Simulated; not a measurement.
# Mg4BTe, a composed functional: a self-consistent calculation at fixed positions

Program: an electronic-structure code (development build), plane waves with its own PAW datasets. The cell is a crystal's, with a point defect. It was generated, and needn't be a real material.

## Input

Lengths are in Å, energies in eV and positions fractional. Keys for the starting density, mixing and convergence are left out.

```yaml
crystal:
  lattice:
    - [-3.216952, 6.58786, 3.268342]
    - [3.349435, 0.041273, 3.31828]
    - [3.328418, 3.318519, 0.06229]
  atoms:
    - { symbol: Mg, position: [0.129485, 0.301206, 0.296146] }
    - { symbol: Mg, position: [0.636007, 0.858337, 0.138245] }
    - { symbol: Mg, position: [0.396723, 0.156069, 0.653159] }
    - { symbol: Mg, position: [0.862189, 0.725953, 0.781478] }
    - { symbol: B, position: [0.005146, 0.019124, 0.004617] }
    - { symbol: Te, position: [0.481297, 0.445533, 0.018573] }
kpoints:
  mp_grid: { grid: [3, 5, 5], shift: [0.5, 0.5, 0.5] }
magnetization:
  spin_polarized: false
scf:
  occupations: { method: fermi_dirac }
  lower_state_search: "off"
hamiltonian:
  pseudopotentials: { kind: paw }
  xc: { exchange: b88, correlation: pbe }
basis:
  ecutwfc: 420
```

## Result

- Free energy: -14857.9198 eV per cell, -2476.3200 eV per atom (its zero depends on the PAW datasets)
- Energy extrapolated to zero smearing: -14857.8736 eV per cell
- Valence electrons: 59
- k-points at the start of the run: 38
- Spin: not polarised

Electrons near each atom are the smooth valence density's integral over a sphere (radii in Å: Mg 1.40, B 1.15, Te 1.40). The spheres may overlap, only waves up to 11 Å⁻¹ are summed, and the values aren't ionic charges.

| Atom | Electrons |
|---|---|
| Mg 1 | 8.85 |
| Mg 2 | 9.02 |
| Mg 3 | 9.09 |
| Mg 4 | 8.88 |
| B 5 | 2.19 |
| Te 6 | 14.39 |

Long-wave Fourier components of the smooth valence density, as its integral over the cell times exp(-iG·r), in electrons:

| h k l | d, Å | Re | Im |
|---|---|---|---|
| 1 0 0 | 7.529 | -12.7 | -0.06 |
| 0 1 1 | 4.030 | -12.9 | 9.70 |
| 1 0 1 | 3.966 | -12.8 | 7.95 |
| 0 1 0 | 3.966 | -3.16 | -4.23 |
| 1 1 1 | 3.867 | 2.85 | 3.74 |
| 1 -1 0 | 3.803 | 23.4 | -1.46 |
| 0 0 1 | 3.770 | 12.8 | -0.77 |
| 2 0 0 | 3.764 | 12.1 | 2.20 |
| 1 -1 -1 | 3.305 | -10.9 | 4.31 |
| 2 0 1 | 3.296 | -15.7 | -2.55 |
| 1 1 0 | 3.274 | -16.5 | 7.19 |
| 2 1 1 | 3.050 | -8.58 | -8.80 |
| 2 -1 0 | 3.015 | -4.89 | 4.78 |
| 1 0 -1 | 2.982 | -5.53 | 7.42 |

This state isn't known to be the ground state.
